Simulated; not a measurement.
# TaZn5, PBE: a self-consistent calculation at fixed positions

Program: an electronic-structure code (development build), plane waves with its own PAW datasets. The cell is a known structure type with other elements put in, then strained and with its atoms displaced. It was generated, and needn't be a real material.

## Input

Lengths are in Å, energies in eV and positions fractional. Keys for the starting density, mixing and convergence are left out.

```yaml
crystal:
  lattice:
    - [4.931924, 0.005373, 0.062198]
    - [-2.461309, 4.241783, 0.033307]
    - [0.05036, 0.060215, 3.965553]
  atoms:
    - { symbol: Ta, position: [0.019446, 0.023895, 0.995764] }
    - { symbol: Zn, position: [0.338818, 0.68072, 0.970052] }
    - { symbol: Zn, position: [0.637327, 0.326823, 0.016136] }
    - { symbol: Zn, position: [0.507743, 0.009407, 0.508712] }
    - { symbol: Zn, position: [0.490281, 0.495062, 0.471027] }
    - { symbol: Zn, position: [0.999278, 0.509085, 0.523638] }
kpoints:
  mp_grid: { grid: [4, 4, 5], shift: [0.5, 0.5, 0.5] }
magnetization:
  spin_polarized: false
scf:
  occupations: { method: fermi_dirac }
  lower_state_search: "off"
hamiltonian:
  pseudopotentials: { kind: paw }
  xc: pbe
basis:
  ecutwfc: 420
```

## Result

- Free energy: -26525.4427 eV per cell, -4420.9071 eV per atom (its zero depends on the PAW datasets)
- Energy extrapolated to zero smearing: -26525.4017 eV per cell
- Valence electrons: 73
- k-points at the start of the run: 40
- Spin: not polarised

Electrons near each atom are the smooth valence density's integral over a sphere (radii in Å: Ta 1.40, Zn 1.40). The spheres may overlap, only waves up to 11 Å⁻¹ are summed, and the values aren't ionic charges.

| Atom | Electrons |
|---|---|
| Ta 1 | 10.96 |
| Zn 2 | 11.92 |
| Zn 3 | 11.93 |
| Zn 4 | 11.91 |
| Zn 5 | 11.91 |
| Zn 6 | 11.81 |

Long-wave Fourier components of the smooth valence density, as its integral over the cell times exp(-iG·r), in electrons:

| h k l | d, Å | Re | Im |
|---|---|---|---|
| 1 0 0 | 4.266 | -12.6 | -2.07 |
| 1 -1 0 | 4.260 | -9.91 | -1.07 |
| 0 1 0 | 4.243 | -9.71 | -1.48 |
| 0 0 1 | 3.963 | -1.01 | 1.27 |
| 1 0 1 | 2.959 | 6.73 | 0.80 |
| 0 1 1 | 2.941 | 4.84 | 0.03 |
| 1 -1 1 | 2.911 | 5.08 | -3.89 |
| 1 -1 -1 | 2.892 | 8.97 | 3.24 |
| 0 1 -1 | 2.853 | 9.02 | -1.21 |
| 1 0 -1 | 2.851 | 2.71 | -3.50 |
| 2 -1 0 | 2.465 | 11.9 | 0.63 |
| 1 1 0 | 2.455 | 11.9 | 1.32 |
| 1 -2 0 | 2.452 | 12.0 | 3.05 |
| 2 0 0 | 2.133 | 19.7 | -1.29 |

This state isn't known to be the ground state.
